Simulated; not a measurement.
# Mn2Bi2, a composed functional: a self-consistent calculation at fixed positions

Program: an electronic-structure code (development build), plane waves with its own PAW datasets. The cell is strained, with displaced atoms. It was generated, and needn't be a real material.

## Input

Lengths are in Å, energies in eV and positions fractional. Keys for the starting density, mixing and convergence are left out.

```yaml
crystal:
  lattice:
    - [4.148044, -0.015589, 0.053553]
    - [-2.087523, 3.640162, -0.06399]
    - [0.076219, -0.061158, 6.294848]
  atoms:
    - { symbol: Mn, position: [0.068025, 0.054156, 0.009467], spin: 4.5 }
    - { symbol: Mn, position: [0.994791, 0.067776, 0.520793], spin: -4.5 }
    - { symbol: Bi, position: [0.330979, 0.685381, 0.268242] }
    - { symbol: Bi, position: [0.598552, 0.3555, 0.731791] }
kpoints:
  mp_grid: { grid: [3, 3, 2], shift: [0, 0, 0] }
magnetization:
  spin_polarized: true
scf:
  occupations: { method: fermi_dirac }
hamiltonian:
  pseudopotentials: { kind: paw }
  xc: { preset: r2scan0, exx: 0.267 }
basis:
  ecutwfc: 500
```

## Result

The hybrid ran on the mesh above. Its free energy and density were then corrected to a 5×5×3 mesh, by adding the change that an r2SCAN run showed between the two meshes.

- Free energy: -32622.0575 eV per cell, -8155.5144 eV per atom (its zero depends on the PAW datasets)
- Valence electrons: 60
- k-points at the start of the run: 10
- Spin: collinear
- Total spin moment of the cell: about -8.3 μB

Electrons near each atom are the smooth valence density's integral over a sphere (radii in Å: Mn 1.40, Bi 1.40). The spheres may overlap, only waves up to 11 Å⁻¹ are summed, and the values aren't ionic charges. The spin moments are the program's own, from other spheres that don't overlap.

| Atom | Electrons | Spin moment, μB |
|---|---|---|
| Mn 1 | 13.97 | -4.32 |
| Mn 2 | 14.13 | -4.23 |
| Bi 3 | 13.03 | 0.21 |
| Bi 4 | 13.13 | 0.14 |

Long-wave Fourier components of the smooth valence density, as the integral over the cell of the density times exp(-iG·r), in electrons:

| h k l | d, Å | Re | Im |
|---|---|---|---|
| 0 0 1 | 6.292 | -2.84 | 0.96 |
| 0 1 0 | 3.632 | 11.5 | -7.29 |
| 1 -1 0 | 3.612 | 16.1 | 2.07 |
| 1 0 0 | 3.590 | 9.34 | -7.09 |
| 1 -1 1 | 3.176 | 16.0 | 0.65 |
| 0 1 -1 | 3.173 | -13.3 | 1.87 |
| 0 0 2 | 3.146 | 4.49 | -4.00 |
| 1 0 1 | 3.134 | -12.0 | -6.36 |
| 0 1 1 | 3.119 | 15.7 | -0.46 |
| 1 0 -1 | 3.103 | 12.4 | -2.56 |
| 1 -1 -1 | 3.091 | -12.3 | -11.3 |
| 1 -1 2 | 2.410 | 18.2 | 0.24 |
| 0 1 -2 | 2.402 | 25.5 | -4.45 |
| 1 0 2 | 2.380 | 25.3 | -4.54 |

This state isn't known to be the ground state. The atoms' spin moments are those before the correction to the finer mesh.
